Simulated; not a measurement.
# NbRe3, PBE: a self-consistent calculation at fixed positions

Program: an electronic-structure code (development build), plane waves with its own PAW datasets. The cell is a known structure type with other elements put in, at an estimated volume. It was generated, and needn't be a real material.

## Input

Lengths are in Å, energies in eV and positions fractional. Keys for the starting density, mixing and convergence are left out.

```yaml
crystal:
  lattice:
    - [0.0, 3.804232, 0.0]
    - [3.804232, 0.0, 0.0]
    - [1.902116, 1.902116, -3.893558]
  atoms:
    - { symbol: Nb, position: [0.0, 0.0, 0.0] }
    - { symbol: Re, position: [0.5, 0.5, 0.0] }
    - { symbol: Re, position: [0.75, 0.25, 0.5] }
    - { symbol: Re, position: [0.25, 0.75, 0.5] }
kpoints:
  mp_grid: { grid: [5, 5, 5], shift: [0.0, 0.0, 0.0] }
magnetization:
  spin_polarized: false
scf:
  occupations: { method: gaussian, width: 0.0369 }
  lower_state_search: "off"
hamiltonian:
  pseudopotentials: { kind: paw }
  xc: pbe
basis:
  ecutwfc: 420
```

## Result

- Free energy: -37155.1552 eV per cell, -9288.7888 eV per atom (its zero depends on the PAW datasets)
- Energy extrapolated to zero smearing: -37155.1538 eV per cell
- Valence electrons: 58
- k-points at the start of the run: 18
- Spin: not polarised

Electrons near each atom are the smooth valence density's integral over a sphere (radii in Å: Nb 1.40, Re 1.40). The spheres may overlap, only waves up to 11 Å⁻¹ are summed, and the values aren't ionic charges.

| Atom | Electrons |
|---|---|
| Nb 1 | 12.08 |
| Re 2 | 14.17 |
| Re 3 | 14.18 |
| Re 4 | 14.18 |

Long-wave Fourier components of the smooth valence density, as its integral over the cell times exp(-iG·r), in electrons:

| h k l | d, Å | Re | Im |
|---|---|---|---|
| 0 0 1 | 3.894 | -1.67 | 0.00 |
| 0 1 0 | 3.418 | -1.53 | 0.00 |
| 1 0 0 | 3.418 | -1.53 | 0.00 |
| 0 1 1 | 3.418 | -1.53 | 0.00 |
| 1 0 1 | 3.418 | -1.53 | 0.00 |
| 1 1 1 | 2.690 | -1.25 | 0.00 |
| 1 -1 0 | 2.690 | -1.25 | 0.00 |
| 1 1 0 | 2.213 | 20.8 | 0.00 |
| 1 1 2 | 2.213 | 20.8 | 0.00 |
| 1 -1 1 | 2.213 | 20.8 | 0.00 |
| 1 -1 -1 | 2.213 | 20.8 | 0.00 |
| 0 1 -1 | 2.144 | -0.94 | 0.00 |
| 1 0 -1 | 2.144 | -0.94 | 0.00 |
| 0 1 2 | 2.144 | -0.94 | 0.00 |

This state isn't known to be the ground state.
